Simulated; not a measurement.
# Hg6I2, a composed functional: a self-consistent calculation at fixed positions

Program: an electronic-structure code (development build), plane waves with its own PAW datasets. The cell is a crystal's, with a point defect. It was generated, and needn't be a real material.

## Input

Lengths are in Å, energies in eV and positions fractional. Keys for the starting density, mixing and convergence are left out.

```yaml
crystal:
  lattice:
    - [6.581878, 0.105269, 0.019804]
    - [-3.199773, 5.625552, -0.011873]
    - [-3.24299, 1.838076, 5.783835]
  atoms:
    - { symbol: Hg, position: [0.002512, 0.984562, 0.01908] }
    - { symbol: I, position: [0.528795, 0.501813, 0.489778] }
    - { symbol: Hg, position: [0.890548, 0.754026, 0.733431] }
    - { symbol: I, position: [0.260704, 0.41271, 0.731321] }
    - { symbol: Hg, position: [0.622926, 0.112267, 0.756752] }
    - { symbol: Hg, position: [0.115297, 0.239483, 0.216719] }
    - { symbol: Hg, position: [0.740161, 0.620126, 0.247502] }
    - { symbol: Hg, position: [0.386311, 0.88121, 0.240705] }
kpoints:
  mp_grid: { grid: [4, 4, 3], shift: [0.0, 0.5, 0.5] }
magnetization:
  spin_polarized: false
scf:
  occupations: { method: fermi_dirac, width: 0.0897 }
  lower_state_search: "off"
hamiltonian:
  pseudopotentials: { kind: paw }
  xc:
    exchange: { pbe: { weight: 1.0, kappa: 1.043, mu: 0.2132 } }
    correlation: pbe
basis:
  ecutwfc: 420
```

## Result

- Free energy: -97867.8957 eV per cell, -12233.4870 eV per atom (its zero depends on the PAW datasets)
- Energy extrapolated to zero smearing: -97867.8667 eV per cell
- Valence electrons: 154
- k-points at the start of the run: 24
- Spin: not polarised

Electrons near each atom are the smooth valence density's integral over a sphere (radii in Å: Hg 1.40, I 1.40). The spheres may overlap, only waves up to 11 Å⁻¹ are summed, and the values aren't ionic charges.

| Atom | Electrons |
|---|---|
| Hg 1 | 19.33 |
| I 2 | 15.79 |
| Hg 3 | 18.75 |
| I 4 | 15.21 |
| Hg 5 | 18.76 |
| Hg 6 | 18.91 |
| Hg 7 | 18.97 |
| Hg 8 | 18.76 |

Long-wave Fourier components of the smooth valence density, as its integral over the cell times exp(-iG·r), in electrons:

| h k l | d, Å | Re | Im |
|---|---|---|---|
| 0 0 1 | 5.794 | 5.07 | -5.67 |
| 1 0 0 | 5.487 | 2.11 | 5.36 |
| 0 1 0 | 5.397 | 5.51 | 6.66 |
| 1 -1 -1 | 5.334 | 1.44 | 10.7 |
| 1 0 -1 | 4.798 | 42.7 | -4.49 |
| 0 1 1 | 4.750 | 39.8 | -3.29 |
| 1 -1 0 | 4.728 | 38.6 | -3.47 |
| 1 0 1 | 3.480 | 13.6 | -3.46 |
| 0 1 -1 | 3.452 | 20.5 | -1.47 |
| 1 -1 -2 | 3.427 | 14.0 | 6.19 |
| 1 1 0 | 3.327 | -8.91 | -1.60 |
| 2 -1 -1 | 3.290 | -13.8 | -1.51 |
| 1 -2 -1 | 3.236 | -17.3 | -0.83 |
| 1 0 -2 | 2.972 | 9.61 | 7.82 |

This state isn't known to be the ground state.
